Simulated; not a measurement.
# Ga2CdS4, PBE: a self-consistent calculation at fixed positions

Program: an electronic-structure code (development build), plane waves with its own PAW datasets. The cell is strained, with displaced atoms. It was generated, and needn't be a real material.

## Input

Lengths are in Å, energies in eV and positions fractional. Keys for the starting density, mixing and convergence are left out.

```yaml
crystal:
  lattice:
    - [0.092356, 5.422623, -0.101079]
    - [5.495425, 0.092356, -0.158772]
    - [2.937315, 2.848797, -4.985186]
  atoms:
    - { symbol: Ga, position: [0.482605, 0.500277, 0.997431] }
    - { symbol: Ga, position: [0.7397, 0.230461, 0.536368] }
    - { symbol: Cd, position: [0.97661, 0.986558, 0.026724] }
    - { symbol: S, position: [0.402757, 0.424568, 0.717202] }
    - { symbol: S, position: [0.59906, 0.108613, 0.288504] }
    - { symbol: S, position: [0.876412, 0.871403, 0.719034] }
    - { symbol: S, position: [0.107123, 0.60495, 0.302831] }
kpoints:
  mp_grid: { grid: [4, 4, 4], shift: [0.0, 0.5, 0.5] }
magnetization:
  spin_polarized: false
scf:
  occupations: { method: fermi_dirac }
  lower_state_search: "off"
hamiltonian:
  pseudopotentials: { kind: paw }
  xc: pbe
basis:
  ecutwfc: 420
```

## Result

- Free energy: -19432.4160 eV per cell, -2776.0594 eV per atom (its zero depends on the PAW datasets)
- Energy extrapolated to zero smearing: -19432.4160 eV per cell
- Valence electrons: 70
- k-points at the start of the run: 32
- Spin: not polarised

Electrons near each atom are the smooth valence density's integral over a sphere (radii in Å: Ga 1.40, Cd 1.40, S 1.32). The spheres may overlap, only waves up to 11 Å⁻¹ are summed, and the values aren't ionic charges.

| Atom | Electrons |
|---|---|
| Ga 1 | 12.25 |
| Ga 2 | 12.63 |
| Cd 3 | 18.97 |
| S 4 | 5.44 |
| S 5 | 5.44 |
| S 6 | 5.53 |
| S 7 | 5.47 |

Long-wave Fourier components of the smooth valence density, as the integral over the cell of the density times exp(-iG·r), in electrons:

| h k l | d, Å | Re | Im |
|---|---|---|---|
| 0 1 1 | 4.897 | 6.21 | 8.00 |
| 0 0 1 | 4.847 | 12.6 | -0.01 |
| 1 0 1 | 4.803 | 3.37 | -12.5 |
| 0 1 0 | 4.661 | 6.15 | -8.23 |
| 1 0 0 | 4.658 | 4.38 | 12.4 |
| 1 1 1 | 3.918 | 15.6 | 2.65 |
| 1 -1 0 | 3.794 | 15.1 | 2.87 |
| 1 1 2 | 3.152 | 31.0 | -13.7 |
| 1 -1 -1 | 3.009 | 31.9 | -4.95 |
| 1 -1 1 | 2.967 | 30.9 | 7.27 |
| 1 1 0 | 2.952 | 30.5 | 15.5 |
| 0 1 2 | 2.857 | 1.25 | -12.2 |
| 1 0 2 | 2.820 | 8.22 | 4.31 |
| 0 2 1 | 2.743 | 21.1 | 0.88 |

This state isn't known to be the ground state.
